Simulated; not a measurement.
# W2S4Se, PBE: a self-consistent calculation at fixed positions

Program: an electronic-structure code (development build), plane waves with its own PAW datasets. The cell is a crystal's, with a point defect. It was generated, and needn't be a real material.

## Input

Lengths are in Å, energies in eV and positions fractional. Keys for the starting density, mixing and convergence are left out.

```yaml
crystal:
  lattice:
    - [5.043652, 2.912078, 0.057776]
    - [-1.666926, 2.887325, -0.010814]
    - [1.748149, 0.984969, 6.482922]
  atoms:
    - { symbol: W, position: [0.023982, 0.012874, 0.002671] }
    - { symbol: W, position: [0.505142, 0.488462, 0.027386] }
    - { symbol: S, position: [0.241492, 0.419889, 0.74367] }
    - { symbol: S, position: [0.75711, 0.042406, 0.771875] }
    - { symbol: S, position: [0.053887, 0.502445, 0.229475] }
    - { symbol: S, position: [0.595178, 0.017756, 0.268377] }
    - { symbol: Se, position: [0.68419, 0.445512, 0.466266] }
kpoints:
  mp_grid: { grid: [3, 5, 3], shift: [0.5, 0.5, 0.0] }
magnetization:
  spin_polarized: false
scf:
  occupations: { method: fermi_dirac }
  lower_state_search: "off"
hamiltonian:
  pseudopotentials: { kind: paw }
  xc: pbe
basis:
  ecutwfc: 420
```

## Result

- Free energy: -29845.1079 eV per cell, -4263.5868 eV per atom (its zero depends on the PAW datasets)
- Energy extrapolated to zero smearing: -29845.0364 eV per cell
- Valence electrons: 68
- k-points at the start of the run: 23
- Spin: not polarised

Electrons near each atom are the smooth valence density's integral over a sphere (radii in Å: W 1.40, S 1.32, Se 1.40). The spheres may overlap, only waves up to 11 Å⁻¹ are summed, and the values aren't ionic charges.

| Atom | Electrons |
|---|---|
| W 1 | 12.65 |
| W 2 | 12.34 |
| S 3 | 5.42 |
| S 4 | 5.42 |
| S 5 | 5.79 |
| S 6 | 5.77 |
| Se 7 | 15.41 |

Long-wave Fourier components of the smooth valence density, as its integral over the cell times exp(-iG·r), in electrons:

| h k l | d, Å | Re | Im |
|---|---|---|---|
| 0 0 1 | 6.463 | 10.1 | -5.20 |
| 1 0 0 | 5.546 | -4.75 | 12.5 |
| 1 0 1 | 5.036 | 10.1 | -10.4 |
| 1 0 -1 | 3.689 | 2.36 | -14.0 |
| 0 1 0 | 3.334 | -10.6 | -7.73 |
| 1 0 2 | 3.258 | -10.3 | 7.25 |
| 0 0 2 | 3.231 | 14.3 | 2.17 |
| 0 1 -1 | 2.971 | 9.08 | -1.10 |
| 0 1 1 | 2.955 | 10.6 | 5.77 |
| 2 0 1 | 2.888 | 15.0 | -2.17 |
| 1 1 0 | 2.860 | 16.2 | -2.35 |
| 1 -1 0 | 2.855 | 10.6 | -5.36 |
| 1 -1 1 | 2.784 | 7.55 | 12.2 |
| 1 1 1 | 2.776 | 2.78 | 6.74 |

This state isn't known to be the ground state.
